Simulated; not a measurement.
# Tb2Te4, a composed functional: a self-consistent calculation at fixed positions

Program: an electronic-structure code (development build), plane waves with its own PAW datasets. The cell is a known structure type with other elements put in, at an estimated volume. It was generated, and needn't be a real material.

## Input

Lengths are in Å, energies in eV and positions fractional. Keys for the starting density, mixing and convergence are left out.

```yaml
crystal:
  lattice:
    - [0.0, 4.824275, 0.0]
    - [4.824275, 0.0, 0.0]
    - [2.412138, 2.412138, -8.34962]
  atoms:
    - { symbol: Tb, position: [0.0, 0.0, 0.0] }
    - { symbol: Tb, position: [0.75, 0.25, 0.5] }
    - { symbol: Te, position: [0.4166, 0.4166, 0.1668] }
    - { symbol: Te, position: [0.1666, 0.6666, 0.6668] }
    - { symbol: Te, position: [0.3334, 0.8334, 0.3332] }
    - { symbol: Te, position: [0.5834, 0.5834, 0.8332] }
kpoints:
  mp_grid: { grid: [4, 4, 2], shift: [0.0, 0.0, 0.5] }
magnetization:
  spin_polarized: false
scf:
  occupations: { method: fermi_dirac }
  lower_state_search: "off"
hamiltonian:
  pseudopotentials: { kind: paw }
  xc:
    exchange: { pbe: { weight: 1.0, kappa: 0.83, mu: 0.2624 } }
    correlation: lyp
basis:
  ecutwfc: 420
```

## Result

- Free energy: -48021.0475 eV per cell, -8003.5079 eV per atom (its zero depends on the PAW datasets)
- Energy extrapolated to zero smearing: -48020.4689 eV per cell
- Valence electrons: 102
- k-points at the start of the run: 10
- Spin: not polarised

Electrons near each atom are the smooth valence density's integral over a sphere (radii in Å: Tb 1.40, Te 1.40). The spheres may overlap, only waves up to 11 Å⁻¹ are summed, and the values aren't ionic charges.

| Atom | Electrons |
|---|---|
| Tb 1 | 16.80 |
| Tb 2 | 16.80 |
| Te 3 | 14.27 |
| Te 4 | 14.27 |
| Te 5 | 14.27 |
| Te 6 | 14.27 |

Long-wave Fourier components of the smooth valence density, as its integral over the cell times exp(-iG·r), in electrons:

| h k l | d, Å | Re | Im |
|---|---|---|---|
| 0 1 0 | 4.635 | -6.75 | 6.75 |
| 0 1 1 | 4.635 | -6.76 | -6.76 |
| 1 0 0 | 4.635 | -6.75 | -6.75 |
| 1 0 1 | 4.635 | -6.76 | 6.76 |
| 0 0 2 | 4.175 | 4.65 | 0.00 |
| 0 1 2 | 3.646 | 13.3 | -13.3 |
| 0 1 -1 | 3.646 | 13.3 | 13.3 |
| 1 0 2 | 3.646 | 13.3 | 13.3 |
| 1 0 -1 | 3.646 | 13.3 | -13.3 |
| 1 1 0 | 3.158 | 43.8 | 0.00 |
| 1 1 2 | 3.158 | 43.8 | 0.00 |
| 1 -1 1 | 3.158 | 43.8 | 0.00 |
| 1 -1 -1 | 3.158 | 43.8 | 0.00 |
| 0 1 3 | 2.746 | 26.0 | 26.0 |

A later search on this cell and these settings reached a state 34 meV per atom lower, so the state above isn't the ground state.
